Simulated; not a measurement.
# YO6Ba2I, RPBE: a self-consistent calculation at fixed positions

Program: an electronic-structure code (development build), plane waves with its own PAW datasets. The cell is a known structure type with other elements put in, then strained and with its atoms displaced. It was generated, and needn't be a real material.

## Input

Lengths are in Å, energies in eV and positions fractional. Keys for the starting density, mixing and convergence are left out.

```yaml
crystal:
  lattice:
    - [-0.010865, 4.270241, 4.286508]
    - [4.256888, 0.005255, 4.270388]
    - [4.261671, 4.258903, 0.000473]
  atoms:
    - { symbol: "Y", position: [0.021339, 0.97667, 0.973257] }
    - { symbol: O, position: [0.737271, 0.309698, 0.225887] }
    - { symbol: O, position: [0.253697, 0.744124, 0.258279] }
    - { symbol: O, position: [0.250903, 0.711677, 0.762475] }
    - { symbol: O, position: [0.685599, 0.305805, 0.729854] }
    - { symbol: O, position: [0.269226, 0.272207, 0.715663] }
    - { symbol: O, position: [0.696495, 0.749202, 0.293529] }
    - { symbol: Ba, position: [0.227472, 0.266662, 0.257143] }
    - { symbol: Ba, position: [0.767383, 0.712465, 0.746081] }
    - { symbol: I, position: [0.530481, 0.482158, 0.513655] }
kpoints:
  mp_grid: { grid: [4, 4, 4], shift: [0.0, 0.5, 0.0] }
magnetization:
  spin_polarized: false
scf:
  occupations: { method: fermi_dirac }
  lower_state_search: "off"
hamiltonian:
  pseudopotentials: { kind: paw }
  xc: rpbe
basis:
  ecutwfc: 420
```

## Result

- Free energy: -26712.5509 eV per cell, -2671.2551 eV per atom (its zero depends on the PAW datasets)
- Energy extrapolated to zero smearing: -26712.5508 eV per cell
- Valence electrons: 84
- k-points at the start of the run: 32
- Spin: not polarised

Electrons near each atom are the smooth valence density's integral over a sphere (radii in Å: Y 1.40, O 0.95, Ba 1.40, I 1.40). The spheres may overlap, only waves up to 11 Å⁻¹ are summed, and the values aren't ionic charges.

| Atom | Electrons |
|---|---|
| Y 1 | 9.16 |
| O 2 | 5.71 |
| O 3 | 5.65 |
| O 4 | 5.78 |
| O 5 | 6.12 |
| O 6 | 5.71 |
| O 7 | 5.80 |
| Ba 8 | 7.37 |
| Ba 9 | 7.39 |
| I 10 | 16.87 |

Long-wave Fourier components of the smooth valence density, as its integral over the cell times exp(-iG·r), in electrons:

| h k l | d, Å | Re | Im |
|---|---|---|---|
| 1 0 0 | 4.943 | -8.86 | 0.50 |
| 1 1 1 | 4.927 | -7.76 | 3.20 |
| 0 0 1 | 4.926 | -8.26 | 2.34 |
| 0 1 0 | 4.918 | -13.8 | 0.31 |
| 1 1 0 | 4.278 | 19.3 | -2.19 |
| 0 1 1 | 4.265 | 18.9 | -0.01 |
| 1 0 1 | 4.262 | 19.4 | -3.87 |
| 1 0 -1 | 3.026 | 13.7 | -2.19 |
| 2 1 1 | 3.025 | 13.6 | -5.45 |
| 1 -1 0 | 3.017 | 13.7 | -6.96 |
| 1 2 1 | 3.015 | 13.4 | 2.35 |
| 0 1 -1 | 3.014 | 12.9 | 3.49 |
| 1 1 2 | 3.013 | 12.4 | -1.67 |
| 2 1 0 | 2.584 | -0.32 | 1.93 |

This state isn't known to be the ground state.
